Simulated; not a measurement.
# Bi4La2Au2, PBEsol: a self-consistent calculation at fixed positions

Program: an electronic-structure code (development build), plane waves with its own PAW datasets. The cell is strained, with displaced atoms. It was generated, and needn't be a real material.

## Input

Lengths are in Å, energies in eV and positions fractional. Keys for the starting density, mixing and convergence are left out.

```yaml
crystal:
  lattice:
    - [4.551312, 0.018601, -0.000755]
    - [0.018601, 4.642974, -0.123031]
    - [-0.001622, -0.264426, 9.855781]
  atoms:
    - { symbol: Bi, position: [0.212826, 0.250028, 0.819669] }
    - { symbol: Bi, position: [0.754971, 0.748748, 0.185212] }
    - { symbol: La, position: [0.732134, 0.743867, 0.759176] }
    - { symbol: La, position: [0.216112, 0.243043, 0.24164] }
    - { symbol: Bi, position: [0.720033, 0.239392, 0.498787] }
    - { symbol: Bi, position: [0.224606, 0.742995, 0.516668] }
    - { symbol: Au, position: [0.749898, 0.265831, 0.007917] }
    - { symbol: Au, position: [0.246311, 0.730447, 0.992649] }
kpoints:
  mp_grid: { grid: [4, 4, 2], shift: [0.5, 0.0, 0.0] }
magnetization:
  spin_polarized: false
scf:
  occupations: { method: fermi_dirac }
  lower_state_search: "off"
hamiltonian:
  pseudopotentials: { kind: paw }
  xc: pbesol
basis:
  ecutwfc: 420
```

## Result

- Free energy: -87309.7839 eV per cell, -10913.7230 eV per atom (its zero depends on the PAW datasets)
- Energy extrapolated to zero smearing: -87309.7343 eV per cell
- Valence electrons: 120
- k-points at the start of the run: 16
- Spin: not polarised

Electrons near each atom are the smooth valence density's integral over a sphere (radii in Å: Bi 1.40, La 1.40, Au 1.40). The spheres may overlap, only waves up to 11 Å⁻¹ are summed, and the values aren't ionic charges.

| Atom | Electrons |
|---|---|
| Bi 1 | 12.99 |
| Bi 2 | 12.98 |
| La 3 | 8.27 |
| La 4 | 8.25 |
| Bi 5 | 12.90 |
| Bi 6 | 12.91 |
| Au 7 | 17.92 |
| Au 8 | 17.91 |

Long-wave Fourier components of the smooth valence density, as its integral over the cell times exp(-iG·r), in electrons:

| h k l | d, Å | Re | Im |
|---|---|---|---|
| 0 0 1 | 9.845 | 20.8 | 1.12 |
| 0 0 2 | 4.923 | 24.4 | -1.79 |
| 0 1 0 | 4.638 | -3.20 | -0.01 |
| 1 0 0 | 4.551 | 3.62 | 0.37 |
| 0 1 -1 | 4.285 | -7.62 | 0.26 |
| 1 0 -1 | 4.131 | -7.37 | -0.24 |
| 1 0 1 | 4.131 | 11.0 | -0.06 |
| 0 1 1 | 4.112 | 0.69 | -0.75 |
| 0 1 -2 | 3.469 | -14.7 | -0.70 |
| 1 0 -2 | 3.342 | -14.4 | -1.37 |
| 1 0 2 | 3.342 | 10.5 | 0.39 |
| 0 1 2 | 3.289 | 8.84 | -0.53 |
| 0 0 3 | 3.282 | -9.89 | 3.10 |
| 1 1 0 | 3.262 | 15.9 | 0.87 |

This state isn't known to be the ground state.
